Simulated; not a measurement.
# Rh2TbSi2Ti2As2Te2, r2SCAN: a self-consistent calculation at fixed positions

Program: an electronic-structure code (development build), plane waves with its own PAW datasets. The cell is a stack of two films. It was generated, and needn't be a real material.

## Input

Lengths are in Å, energies in eV and positions fractional. Keys for the starting density, mixing and convergence are left out.

```yaml
crystal:
  lattice:
    - [5.329872, -0.035135, 0.097441]
    - [-0.712825, 3.487262, 0.003712]
    - [0.193492, 0.048405, 10.686778]
  atoms:
    - { symbol: Rh, position: [0.507359, 0.010173, 0.273845] }
    - { symbol: Rh, position: [0.351698, 0.412733, 0.090109] }
    - { symbol: Tb, position: [0.952806, 0.725533, 0.181309] }
    - { symbol: Si, position: [0.305715, 0.398421, 0.325017] }
    - { symbol: Si, position: [0.595679, 0.035228, 0.047616] }
    - { symbol: Ti, position: [0.075734, 0.816454, 0.890105] }
    - { symbol: Ti, position: [0.568466, 0.299969, 0.591854] }
    - { symbol: As, position: [0.840679, 0.805587, 0.472146] }
    - { symbol: As, position: [0.337302, 0.84607, 0.477765] }
    - { symbol: Te, position: [0.097483, 0.291277, 0.70052] }
    - { symbol: Te, position: [0.573912, 0.825199, 0.786265] }
kpoints:
  mp_grid: { grid: [4, 5, 2], shift: [0.5, 0.0, 0.5] }
magnetization:
  spin_polarized: false
scf:
  occupations: { method: fermi_dirac, width: 0.0494 }
hamiltonian:
  pseudopotentials: { kind: paw }
  xc: r2scan
basis:
  ecutwfc: 500
```

## Result

- Free energy: -52788.4785 eV per cell, -4798.9526 eV per atom (its zero depends on the PAW datasets)
- Energy extrapolated to zero smearing: -52788.4488 eV per cell
- Valence electrons: 147
- k-points at the start of the run: 20
- Spin: not polarised

Electrons near each atom are the smooth valence density's integral over a sphere (radii in Å: Rh 1.40, Tb 1.40, Si 1.40, Ti 1.40, As 1.40, Te 1.40). The spheres may overlap, only waves up to 11 Å⁻¹ are summed, and the values aren't ionic charges.

| Atom | Electrons |
|---|---|
| Rh 1 | 17.07 |
| Rh 2 | 16.72 |
| Tb 3 | 16.93 |
| Si 4 | 4.65 |
| Si 5 | 3.96 |
| Ti 6 | 10.73 |
| Ti 7 | 11.37 |
| As 8 | 14.19 |
| As 9 | 14.76 |
| Te 10 | 14.35 |
| Te 11 | 14.32 |

Long-wave Fourier components of the smooth valence density, as its integral over the cell times exp(-iG·r), in electrons:

| h k l | d, Å | Re | Im |
|---|---|---|---|
| 0 0 1 | 10.681 | -9.77 | -7.36 |
| 0 0 2 | 5.340 | -9.27 | -13.5 |
| 1 0 0 | 5.212 | -12.2 | -9.57 |
| 1 0 1 | 4.755 | 6.79 | -2.78 |
| 1 0 -1 | 4.616 | 7.98 | -14.2 |
| 1 0 2 | 3.802 | -4.38 | -5.43 |
| 1 0 -2 | 3.662 | 3.36 | -3.37 |
| 0 0 3 | 3.560 | -26.8 | -8.09 |
| 0 1 0 | 3.482 | 12.9 | 22.5 |
| 0 1 1 | 3.320 | -3.02 | -4.11 |
| 0 1 -1 | 3.301 | -21.7 | 0.99 |
| 1 -1 0 | 3.220 | 2.68 | -5.72 |
| 1 -1 1 | 3.095 | -8.39 | 6.87 |
| 1 -1 -1 | 3.070 | 26.8 | -3.81 |

This state isn't known to be the ground state.
